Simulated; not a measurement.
# TlBiS2, r2SCAN: a self-consistent calculation at fixed positions

Program: an electronic-structure code (development build), plane waves with its own PAW datasets. The cell is a known structure type with other elements put in, at an estimated volume, with no exact symmetry. It was generated, and needn't be a real material.

## Input

Lengths are in Å, energies in eV and positions fractional. Keys for the starting density, mixing and convergence are left out.

```yaml
crystal:
  lattice:
    - [2.089137, 3.46057891, -0.04484391]
    - [-1.97941161, 3.39722824, -0.07498038]
    - [0.01696083, -2.40883204, 7.09098885]
  atoms:
    - { symbol: Tl, position: [0.491855, 0.50067, 0.493068] }
    - { symbol: Bi, position: [0.017082, 0.012961, 0.009709] }
    - { symbol: S, position: [0.261557, 0.271236, 0.777671] }
    - { symbol: S, position: [0.724512, 0.752794, 0.197887] }
kpoints:
  mp_grid: { grid: [5, 5, 3], shift: [0.5, 0.5, 0.5] }
magnetization:
  spin_polarized: false
scf:
  occupations: { method: cold, width: 0.0517 }
  lower_state_search: "off"
hamiltonian:
  pseudopotentials: { kind: paw }
  xc: r2scan
basis:
  ecutwfc: 500
```

## Result

- Free energy: -25682.8554 eV per cell, -6420.7138 eV per atom (its zero depends on the PAW datasets)
- Energy extrapolated to zero smearing: -25682.8554 eV per cell
- Valence electrons: 40
- k-points at the start of the run: 38
- Spin: not polarised

Electrons near each atom are the smooth valence density's integral over a sphere (radii in Å: Tl 1.40, Bi 1.40, S 1.32). The spheres may overlap, only waves up to 11 Å⁻¹ are summed, and the values aren't ionic charges.

| Atom | Electrons |
|---|---|
| Tl 1 | 11.21 |
| Bi 2 | 12.71 |
| S 3 | 5.30 |
| S 4 | 5.40 |

Long-wave Fourier components of the smooth valence density, as the integral over the cell of the density times exp(-iG·r), in electrons:

| h k l | d, Å | Re | Im |
|---|---|---|---|
| 0 0 1 | 7.047 | 4.19 | -1.04 |
| 0 0 2 | 3.524 | 11.2 | -1.27 |
| 1 0 0 | 3.496 | 0.20 | -1.39 |
| 1 1 -1 | 3.401 | 0.43 | -1.10 |
| 0 1 0 | 3.387 | 0.59 | -0.64 |
| 1 0 -1 | 3.367 | 10.2 | -0.15 |
| 0 1 -1 | 3.309 | 10.2 | 0.37 |
| 1 1 0 | 3.226 | 9.87 | -1.04 |
| 1 0 1 | 2.939 | 19.1 | -0.02 |
| 1 1 -2 | 2.922 | 19.1 | -1.69 |
| 0 1 1 | 2.848 | 18.5 | -0.78 |
| 1 0 -2 | 2.724 | -0.82 | 0.52 |
| 0 1 -2 | 2.714 | -0.98 | 1.29 |
| 1 1 1 | 2.617 | -1.04 | -2.28 |

This state isn't known to be the ground state.
